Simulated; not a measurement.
# V2O2, PBE +U: a self-consistent calculation at fixed positions

Program: an electronic-structure code (development build), plane waves with its own PAW datasets. The cell is a known structure type with other elements put in, at an estimated volume. It was generated, and needn't be a real material.

## Input

Lengths are in Å, energies in eV and positions fractional. Keys for the starting density, mixing and convergence are left out.

```yaml
crystal:
  lattice:
    - [4.44103003, 2.22051501, 2.22051501]
    - [2.22051501, 4.44103003, 2.22051501]
    - [2.22051501, 2.22051501, 4.44103003]
  atoms:
    - { symbol: V, position: [0.0, 0.0, 0.0], spin: 2.0 }
    - { symbol: V, position: [0.5, 0.5, 0.5], spin: 2.0 }
    - { symbol: O, position: [0.25, 0.25, 0.25] }
    - { symbol: O, position: [0.75, 0.75, 0.75] }
kpoints:
  mp_grid: { grid: [7, 7, 7], shift: [0.5, 0.5, 0.5] }
magnetization:
  spin_polarized: true
scf:
  occupations: { method: fermi_dirac }
hamiltonian:
  pseudopotentials: { kind: paw }
  xc: pbe
  hubbard:
    sites: [{ species: V, l: d, u_eff: 5.08 }]
    projectors: all-electron-ortho-atomic
basis:
  ecutwfc: 420
```

## Result

- Free energy: -6957.3955 eV per cell, -1739.3489 eV per atom (its zero depends on the PAW datasets)
- Energy extrapolated to zero smearing: -6957.3955 eV per cell
- Valence electrons: 38
- k-points at the start of the run: 172 (the crystal's symmetry wasn't imposed)
- Spin: collinear
- Total spin moment of the cell: about 0.0 μB

Electrons near each atom are the smooth valence density's integral over a sphere (radii in Å: V 1.40, O 0.95). The spheres may overlap, only waves up to 11 Å⁻¹ are summed, and the values aren't ionic charges. The spin moments are the program's own, from other spheres that don't overlap.

| Atom | Electrons | Spin moment, μB |
|---|---|---|
| V 1 | 12.10 | 2.33 |
| V 2 | 12.10 | -2.33 |
| O 3 | 5.74 | 0.00 |
| O 4 | 5.74 | 0.00 |

Long-wave Fourier components of the smooth valence density, as its integral over the cell times exp(-iG·r), in electrons:

| h k l | d, Å | Re | Im |
|---|---|---|---|
| 1 0 1 | 2.564 | 6.86 | 0.00 |
| 1 1 0 | 2.564 | 6.86 | 0.00 |
| 0 1 1 | 2.564 | 6.86 | 0.00 |
| 2 2 2 | 2.564 | 6.87 | 0.00 |
| 2 1 1 | 2.220 | 19.9 | 0.00 |
| 1 1 2 | 2.220 | 19.9 | 0.00 |
| 1 2 1 | 2.220 | 19.9 | 0.00 |
| 0 1 -1 | 1.570 | 12.3 | 0.00 |
| 1 0 -1 | 1.570 | 12.3 | 0.00 |
| 1 -1 0 | 1.570 | 12.3 | 0.00 |
| 3 2 3 | 1.570 | 12.3 | 0.00 |
| 3 3 2 | 1.570 | 12.3 | 0.00 |
| 2 3 3 | 1.570 | 12.3 | 0.00 |
| 0 0 2 | 1.339 | 3.29 | 0.00 |

This state isn't known to be the ground state.
